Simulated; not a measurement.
# Nd2Cu2Si2, PBE +U: a self-consistent calculation at fixed positions

Program: an electronic-structure code (development build), plane waves with its own PAW datasets. The cell is strained, with displaced atoms. It was generated, and needn't be a real material.

## Input

Lengths are in Å, energies in eV and positions fractional. Keys for the starting density, mixing and convergence are left out.

```yaml
crystal:
  lattice:
    - [4.236045, 0.026509, -0.036094]
    - [-2.095065, 3.639976, 0.035136]
    - [-0.067062, 0.036662, 7.843966]
  atoms:
    - { symbol: Nd, position: [0.974632, 0.981697, 0.012055], spin: 3.0 }
    - { symbol: Nd, position: [0.996112, 0.974761, 0.48792], spin: -3.0 }
    - { symbol: Cu, position: [0.302123, 0.647254, 0.246684], spin: 1.0 }
    - { symbol: Cu, position: [0.714266, 0.315861, 0.742964], spin: -1.0 }
    - { symbol: Si, position: [0.354724, 0.677769, 0.781539] }
    - { symbol: Si, position: [0.665912, 0.352737, 0.269759] }
kpoints:
  mp_grid: { grid: [5, 5, 3], shift: [0.0, 0.5, 0.5] }
magnetization:
  spin_polarized: true
scf:
  occupations: { method: fermi_dirac, width: 0.0147 }
hamiltonian:
  pseudopotentials: { kind: paw }
  xc: pbe
  hubbard:
    projectors: all-electron-ortho-atomic
    sites:
      - { species: Cu, l: d, u_eff: 3.08 }
      - { species: Nd, l: f, u_eff: 3.47 }
basis:
  ecutwfc: 420
```

## Result

- Free energy: -29185.1621 eV per cell, -4864.1937 eV per atom (its zero depends on the PAW datasets)
- Energy extrapolated to zero smearing: -29185.1614 eV per cell
- Valence electrons: 74
- k-points at the start of the run: 38
- Spin: collinear
- Total spin moment of the cell: about 0.0 μB

Electrons near each atom are the smooth valence density's integral over a sphere (radii in Å: Nd 1.40, Cu 1.40, Si 1.40). The spheres may overlap, only waves up to 11 Å⁻¹ are summed, and the values aren't ionic charges. The spin moments are the program's own, from other spheres that don't overlap.

| Atom | Electrons | Spin moment, μB |
|---|---|---|
| Nd 1 | 11.49 | 3.02 |
| Nd 2 | 11.49 | -3.03 |
| Cu 3 | 18.78 | 0.00 |
| Cu 4 | 18.70 | 0.00 |
| Si 5 | 3.38 | 0.00 |
| Si 6 | 3.50 | 0.00 |

Long-wave Fourier components of the smooth valence density, as its integral over the cell times exp(-iG·r), in electrons:

| h k l | d, Å | Re | Im |
|---|---|---|---|
| 0 0 1 | 7.843 | -0.17 | -1.89 |
| 0 0 2 | 3.921 | -18.9 | -0.78 |
| 1 0 0 | 3.684 | 5.56 | 2.10 |
| 0 1 0 | 3.653 | -1.69 | 0.54 |
| 1 -1 0 | 3.644 | -6.97 | 2.86 |
| 1 0 -1 | 3.348 | 26.7 | -0.66 |
| 1 -1 -1 | 3.330 | -18.6 | 7.28 |
| 0 1 1 | 3.324 | 24.0 | 3.22 |
| 1 0 1 | 3.322 | -26.9 | -0.13 |
| 0 1 -1 | 3.299 | -23.7 | -1.22 |
| 1 -1 1 | 3.280 | 19.3 | -2.40 |
| 1 0 -2 | 2.699 | 18.5 | 0.40 |
| 1 -1 -2 | 2.696 | 30.6 | -4.74 |
| 0 1 2 | 2.686 | 24.6 | 3.60 |

This state isn't known to be the ground state. An open f shell has many self-consistent states, and a run often ends in a higher one.
